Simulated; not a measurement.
# V2N2, PBE with spin-orbit coupling: a self-consistent calculation at fixed positions

Program: an electronic-structure code (development build), plane waves with its own PAW datasets. The cell is strained, with displaced atoms. It was generated, and needn't be a real material.

## Input

Lengths are in Å, energies in eV and positions fractional. Keys for the starting density, mixing and convergence are left out.

```yaml
crystal:
  lattice:
    - [-2.105187, 4.212919, 2.108555]
    - [2.106083, 0.000796, 2.10786]
    - [2.104951, 2.105378, 0.001928]
  atoms:
    - { symbol: V, position: [0.989993, 0.928041, 0.059369], spin: 2, spin_axis: [0.70703, 0.70718, 0.00065] }
    - { symbol: V, position: [0.523688, 0.516838, 0.936924], spin: 2, spin_axis: [0.70703, 0.70718, 0.00065] }
    - { symbol: "N", position: [0.246634, 0.703222, 0.482466] }
    - { symbol: "N", position: [0.763182, 0.27776, 0.453966] }
kpoints:
  mp_grid: { grid: [4, 7, 7], shift: [0.5, 0.5, 0.0] }
magnetization:
  noncollinear: true
  spin_orbit: true
scf:
  occupations: { method: fermi_dirac, width: 0.0565 }
hamiltonian:
  pseudopotentials: { kind: paw_fr }
  xc: pbe
basis:
  ecutwfc: 420
```

## Result

- Free energy: -6596.5187 eV per cell, -1649.1297 eV per atom (its zero depends on the PAW datasets)
- Energy extrapolated to zero smearing: -6596.4983 eV per cell
- Valence electrons: 36
- k-points at the start of the run: 196
- Spin: spinor wavefunctions, with every site's spin moment under 0.01 μB

Electrons near each atom are the smooth valence density's integral over a sphere (radii in Å: V 1.40, N 1.02). The spheres may overlap, only waves up to 11 Å⁻¹ are summed, and the values aren't ionic charges.

| Atom | Electrons |
|---|---|
| V 1 | 13.07 |
| V 2 | 12.74 |
| N 3 | 4.94 |
| N 4 | 5.11 |

Long-wave Fourier components of the smooth valence density, as its integral over the cell times exp(-iG·r), in electrons:

| h k l | d, Å | Re | Im |
|---|---|---|---|
| 1 0 0 | 4.865 | 0.54 | 2.24 |
| 0 1 0 | 2.541 | -2.07 | 3.93 |
| 0 1 1 | 2.540 | 1.11 | -1.32 |
| 1 0 1 | 2.538 | 0.08 | -4.03 |
| 1 1 1 | 2.433 | 8.58 | 0.73 |
| 2 0 0 | 2.432 | 8.13 | -0.84 |
| 1 -1 0 | 2.432 | 8.04 | -2.50 |
| 0 0 1 | 2.430 | 7.53 | -0.98 |
| 1 1 0 | 2.107 | 15.4 | 1.57 |
| 2 0 1 | 2.106 | 16.3 | -0.27 |
| 1 -1 -1 | 2.105 | 15.8 | -3.95 |
| 2 1 1 | 1.934 | -1.09 | 0.95 |
| 2 -1 0 | 1.932 | 0.33 | -0.80 |
| 1 0 -1 | 1.932 | -0.28 | 5.29 |

This state isn't known to be the ground state.
